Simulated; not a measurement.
# ScZn3B2, a composed functional: a self-consistent calculation at fixed positions

Program: an electronic-structure code (development build), plane waves with its own PAW datasets. The cell is a known structure type with other elements put in, then strained and with its atoms displaced. It was generated, and needn't be a real material.

## Input

Lengths are in Å, energies in eV and positions fractional. Keys for the starting density, mixing and convergence are left out.

```yaml
crystal:
  lattice:
    - [5.416047, 0.044478, -0.006809]
    - [-2.669505, 4.755999, -0.024853]
    - [-0.003828, -0.018343, 3.028955]
  atoms:
    - { symbol: Sc, position: [0.986137, 0.974842, 0.991748] }
    - { symbol: Zn, position: [0.491878, 0.98202, 0.483148] }
    - { symbol: Zn, position: [0.502697, 0.496607, 0.492799] }
    - { symbol: Zn, position: [0.014547, 0.494348, 0.477879] }
    - { symbol: B, position: [0.334893, 0.657994, 0.018862] }
    - { symbol: B, position: [0.681513, 0.345412, 0.011793] }
kpoints:
  mp_grid: { grid: [4, 4, 6], shift: [0.0, 0.0, 0.0] }
magnetization:
  spin_polarized: false
scf:
  occupations: { method: fermi_dirac }
  lower_state_search: "off"
hamiltonian:
  pseudopotentials: { kind: paw }
  xc:
    exchange: { pbe: { weight: 1.0, kappa: 0.549, mu: 0.2134 } }
    correlation: pbesol
basis:
  ecutwfc: 420
```

## Result

- Free energy: -12395.1782 eV per cell, -2065.8630 eV per atom (its zero depends on the PAW datasets)
- Energy extrapolated to zero smearing: -12395.1444 eV per cell
- Valence electrons: 53
- k-points at the start of the run: 52
- Spin: not polarised

Electrons near each atom are the smooth valence density's integral over a sphere (radii in Å: Sc 1.40, Zn 1.40, B 1.15). The spheres may overlap, only waves up to 11 Å⁻¹ are summed, and the values aren't ionic charges.

| Atom | Electrons |
|---|---|
| Sc 1 | 9.53 |
| Zn 2 | 11.69 |
| Zn 3 | 11.83 |
| Zn 4 | 11.83 |
| B 5 | 2.86 |
| B 6 | 2.73 |

Long-wave Fourier components of the smooth valence density, as its integral over the cell times exp(-iG·r), in electrons:

| h k l | d, Å | Re | Im |
|---|---|---|---|
| 0 1 0 | 4.777 | -4.32 | 1.96 |
| 1 0 0 | 4.745 | -3.82 | -0.43 |
| 1 -1 0 | 4.679 | -3.75 | 1.02 |
| 0 0 1 | 3.029 | -16.2 | -2.45 |
| 1 1 0 | 2.765 | 0.19 | 0.47 |
| 1 -2 0 | 2.726 | 0.04 | -0.82 |
| 2 -1 0 | 2.708 | 0.32 | 1.97 |
| 0 1 -1 | 2.572 | 11.8 | -0.55 |
| 1 0 -1 | 2.562 | 12.3 | 0.99 |
| 1 -1 1 | 2.547 | 12.0 | 0.43 |
| 0 1 1 | 2.544 | 11.8 | 1.44 |
| 1 0 1 | 2.544 | 11.8 | 1.93 |
| 1 -1 -1 | 2.538 | 11.5 | -3.36 |
| 0 2 0 | 2.389 | 25.8 | 4.07 |

This state isn't known to be the ground state.
